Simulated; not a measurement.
# S2ZrH2O6, r2SCAN: a self-consistent calculation at fixed positions

Program: an electronic-structure code (development build), plane waves with its own PAW datasets. The cell is a known structure type with other elements put in, at an estimated volume. It was generated, and needn't be a real material.

## Input

Lengths are in Å, energies in eV and positions fractional. Keys for the starting density, mixing and convergence are left out.

```yaml
crystal:
  lattice:
    - [5.554057, 0.0, 0.0]
    - [-2.777028, 4.809959, 0.0]
    - [0.0, 0.0, 5.7191]
  atoms:
    - { symbol: S, position: [0.3333, 0.6667, 0.298] }
    - { symbol: S, position: [0.6667, 0.3333, 0.702] }
    - { symbol: Zr, position: [0.0, 0.0, 0.0] }
    - { symbol: H, position: [0.3333, 0.6667, 0.554] }
    - { symbol: H, position: [0.6667, 0.3333, 0.446] }
    - { symbol: O, position: [0.18, 0.82, 0.214] }
    - { symbol: O, position: [0.18, 0.36, 0.214] }
    - { symbol: O, position: [0.64, 0.82, 0.214] }
    - { symbol: O, position: [0.82, 0.18, 0.786] }
    - { symbol: O, position: [0.82, 0.64, 0.786] }
    - { symbol: O, position: [0.36, 0.18, 0.786] }
kpoints:
  mp_grid: { grid: [4, 4, 3], shift: [0.0, 0.0, 0.0] }
magnetization:
  spin_polarized: false
scf:
  occupations: { method: fermi_dirac }
  lower_state_search: "off"
hamiltonian:
  pseudopotentials: { kind: paw }
  xc: r2scan
basis:
  ecutwfc: 500
```

## Result

- Free energy: -9446.0854 eV per cell, -858.7350 eV per atom (its zero depends on the PAW datasets)
- Energy extrapolated to zero smearing: -9445.9726 eV per cell
- Valence electrons: 62
- k-points at the start of the run: 17
- Spin: not polarised

Electrons near each atom are the smooth valence density's integral over a sphere (radii in Å: S 1.32, Zr 1.40, H 0.66, O 0.95). The spheres may overlap, only waves up to 11 Å⁻¹ are summed, and the values aren't ionic charges.

| Atom | Electrons |
|---|---|
| S 1 | 8.01 |
| S 2 | 8.01 |
| Zr 3 | 10.26 |
| H 4 | 0.67 |
| H 5 | 0.67 |
| O 6 | 5.88 |
| O 7 | 5.88 |
| O 8 | 5.88 |
| O 9 | 5.88 |
| O 10 | 5.88 |
| O 11 | 5.88 |

Long-wave Fourier components of the smooth valence density, as its integral over the cell times exp(-iG·r), in electrons:

| h k l | d, Å | Re | Im |
|---|---|---|---|
| 0 0 1 | 5.719 | 12.6 | 0.00 |
| 1 0 0 | 4.810 | 6.21 | 0.00 |
| 0 1 0 | 4.810 | 6.21 | 0.00 |
| 1 -1 0 | 4.810 | 6.21 | 0.00 |
| 0 1 1 | 3.681 | 23.8 | 0.00 |
| 0 1 -1 | 3.681 | -5.53 | 0.00 |
| 1 0 1 | 3.681 | -5.53 | 0.00 |
| 1 0 -1 | 3.681 | 23.8 | 0.00 |
| 1 -1 1 | 3.681 | 23.8 | 0.00 |
| 1 -1 -1 | 3.681 | -5.52 | 0.00 |
| 0 0 2 | 2.860 | -20.1 | 0.00 |
| 1 1 0 | 2.777 | 2.44 | 0.00 |
| 2 -1 0 | 2.777 | 2.45 | 0.00 |
| 1 -2 0 | 2.777 | 2.45 | 0.00 |

This state isn't known to be the ground state.
